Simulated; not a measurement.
# NaBa2HO6, PBEsol with spin-orbit coupling: a self-consistent calculation at fixed positions

Program: an electronic-structure code (development build), plane waves with its own PAW datasets. The cell is a known structure type with other elements put in, then strained and with its atoms displaced. It was generated, and needn't be a real material.

## Input

Lengths are in Å, energies in eV and positions fractional. Keys for the starting density, mixing and convergence are left out.

```yaml
crystal:
  lattice:
    - [0.009237, 4.248245, 4.115704]
    - [3.994312, 0.051843, 4.073098]
    - [4.014314, 4.225642, 0.031841]
  atoms:
    - { symbol: Na, position: [0.493471, 0.501115, 0.471628] }
    - { symbol: Ba, position: [0.237398, 0.275726, 0.236521] }
    - { symbol: Ba, position: [0.751043, 0.732692, 0.760118] }
    - { symbol: H, position: [0.003758, 0.017969, 0.997089] }
    - { symbol: O, position: [0.770211, 0.234871, 0.234478] }
    - { symbol: O, position: [0.206559, 0.778138, 0.221188] }
    - { symbol: O, position: [0.214655, 0.780251, 0.790957] }
    - { symbol: O, position: [0.770505, 0.219241, 0.789144] }
    - { symbol: O, position: [0.209173, 0.24873, 0.773556] }
    - { symbol: O, position: [0.779602, 0.770674, 0.243213] }
kpoints:
  mp_grid: { grid: [4, 4, 4], shift: [0.5, 0.5, 0.5] }
magnetization:
  noncollinear: true
  spin_orbit: true
scf:
  occupations: { method: cold, width: 0.0969 }
hamiltonian:
  pseudopotentials: { kind: paw_fr }
  xc: pbesol
basis:
  ecutwfc: 420
```

## Result

- Free energy: -16581.5469 eV per cell, -1658.1547 eV per atom (its zero depends on the PAW datasets)
- Energy extrapolated to zero smearing: -16581.5400 eV per cell
- Valence electrons: 66
- k-points at the start of the run: 32
- Spin: spinor wavefunctions, with every site's spin moment under 0.01 μB

Electrons near each atom are the smooth valence density's integral over a sphere (radii in Å: Na 1.40, Ba 1.40, H 0.66, O 0.95). The spheres may overlap, only waves up to 11 Å⁻¹ are summed, and the values aren't ionic charges.

| Atom | Electrons |
|---|---|
| Na 1 | 8.79 |
| Ba 2 | 7.36 |
| Ba 3 | 7.36 |
| H 4 | 0.34 |
| O 5 | 5.35 |
| O 6 | 5.35 |
| O 7 | 5.30 |
| O 8 | 5.32 |
| O 9 | 5.35 |
| O 10 | 5.31 |

Long-wave Fourier components of the smooth valence density, as its integral over the cell times exp(-iG·r), in electrons:

| h k l | d, Å | Re | Im |
|---|---|---|---|
| 1 1 1 | 4.761 | -0.59 | -1.92 |
| 1 0 0 | 4.747 | -0.16 | 0.02 |
| 0 0 1 | 4.715 | -0.84 | -1.62 |
| 0 1 0 | 4.684 | -4.49 | -0.14 |
| 1 0 1 | 4.210 | 8.10 | 0.22 |
| 1 1 0 | 4.078 | 7.99 | 1.14 |
| 0 1 1 | 4.000 | 8.12 | 1.19 |
| 2 1 1 | 2.956 | 6.34 | 1.08 |
| 1 1 2 | 2.910 | 5.60 | 2.72 |
| 0 1 -1 | 2.903 | 5.38 | -1.49 |
| 1 -1 0 | 2.889 | 5.65 | 0.29 |
| 1 0 -1 | 2.859 | 5.62 | -1.59 |
| 1 2 1 | 2.852 | 5.21 | 3.84 |
| 2 1 2 | 2.536 | -5.91 | -3.35 |

A later search on this cell and these settings reached a state 157 meV per atom lower, so the state above isn't the ground state.
